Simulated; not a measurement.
# C4Ag4S4N4, PBE: a self-consistent calculation at fixed positions

Program: an electronic-structure code (development build), plane waves with its own PAW datasets. The cell is strained, with displaced atoms. It was generated, and needn't be a real material.

## Input

Lengths are in Å, energies in eV and positions fractional. Keys for the starting density, mixing and convergence are left out.

```yaml
crystal:
  lattice:
    - [4.388116, 4.054259, 0.004125]
    - [4.364902, -4.02877, -0.01828]
    - [0.515312, -0.02147, -8.294091]
  atoms:
    - { symbol: C, position: [0.559449, 0.189669, 0.911675] }
    - { symbol: C, position: [0.309811, 0.93208, 0.585486] }
    - { symbol: C, position: [0.439242, 0.808446, 0.090136] }
    - { symbol: C, position: [0.69257, 0.063941, 0.406137] }
    - { symbol: Ag, position: [0.748305, 0.536718, 0.600891] }
    - { symbol: Ag, position: [0.955237, 0.745409, 0.900393] }
    - { symbol: Ag, position: [0.250568, 0.463323, 0.403773] }
    - { symbol: Ag, position: [0.040835, 0.241174, 0.097312] }
    - { symbol: S, position: [0.727918, 0.294014, 0.300686] }
    - { symbol: S, position: [0.20609, 0.76786, 0.198076] }
    - { symbol: S, position: [0.265665, 0.707731, 0.703325] }
    - { symbol: S, position: [0.795747, 0.227212, 0.801354] }
    - { symbol: "N", position: [0.373098, 0.232155, 0.958206] }
    - { symbol: "N", position: [0.267562, 0.138012, 0.546549] }
    - { symbol: "N", position: [0.635229, 0.768468, 0.051325] }
    - { symbol: "N", position: [0.735625, 0.870638, 0.450734] }
kpoints:
  mp_grid: { grid: [3, 3, 2], shift: [0.5, 0.0, 0.5] }
magnetization:
  spin_polarized: false
scf:
  occupations: { method: fermi_dirac }
  lower_state_search: "off"
hamiltonian:
  pseudopotentials: { kind: paw }
  xc: pbe
basis:
  ecutwfc: 420
```

## Result

- Free energy: -36503.7682 eV per cell, -2281.4855 eV per atom (its zero depends on the PAW datasets)
- Energy extrapolated to zero smearing: -36503.7681 eV per cell
- Valence electrons: 136
- k-points at the start of the run: 9
- Spin: not polarised

Electrons near each atom are the smooth valence density's integral over a sphere (radii in Å: C 1.06, Ag 1.40, S 1.32, N 1.02). The spheres may overlap, only waves up to 11 Å⁻¹ are summed, and the values aren't ionic charges.

| Atom | Electrons |
|---|---|
| C 1 | 4.79 |
| C 2 | 4.53 |
| C 3 | 4.69 |
| C 4 | 4.79 |
| Ag 5 | 17.93 |
| Ag 6 | 17.95 |
| Ag 7 | 17.95 |
| Ag 8 | 17.92 |
| S 9 | 5.73 |
| S 10 | 5.66 |
| S 11 | 5.67 |
| S 12 | 5.62 |
| N 13 | 5.28 |
| N 14 | 5.09 |
| N 15 | 5.20 |
| N 16 | 5.22 |

Long-wave Fourier components of the smooth valence density, as its integral over the cell times exp(-iG·r), in electrons:

| h k l | d, Å | Re | Im |
|---|---|---|---|
| 0 0 1 | 8.293 | 0.22 | 0.13 |
| 1 0 0 | 5.951 | 18.0 | 0.54 |
| 0 1 0 | 5.915 | -18.0 | -0.03 |
| 1 0 1 | 4.927 | 1.62 | 0.99 |
| 0 1 1 | 4.926 | 2.76 | -1.23 |
| 1 0 -1 | 4.747 | 35.2 | 0.16 |
| 0 1 -1 | 4.712 | 35.3 | 1.29 |
| 1 1 0 | 4.368 | -11.7 | 0.20 |
| 0 0 2 | 4.147 | 25.7 | -0.20 |
| 1 -1 0 | 4.041 | 4.50 | -0.19 |
| 1 1 1 | 3.970 | -0.59 | -1.34 |
| 1 1 -1 | 3.767 | -1.01 | 0.14 |
| 1 -1 -1 | 3.641 | -33.5 | -0.02 |
| 1 -1 1 | 3.625 | 35.1 | -0.94 |

This state isn't known to be the ground state.
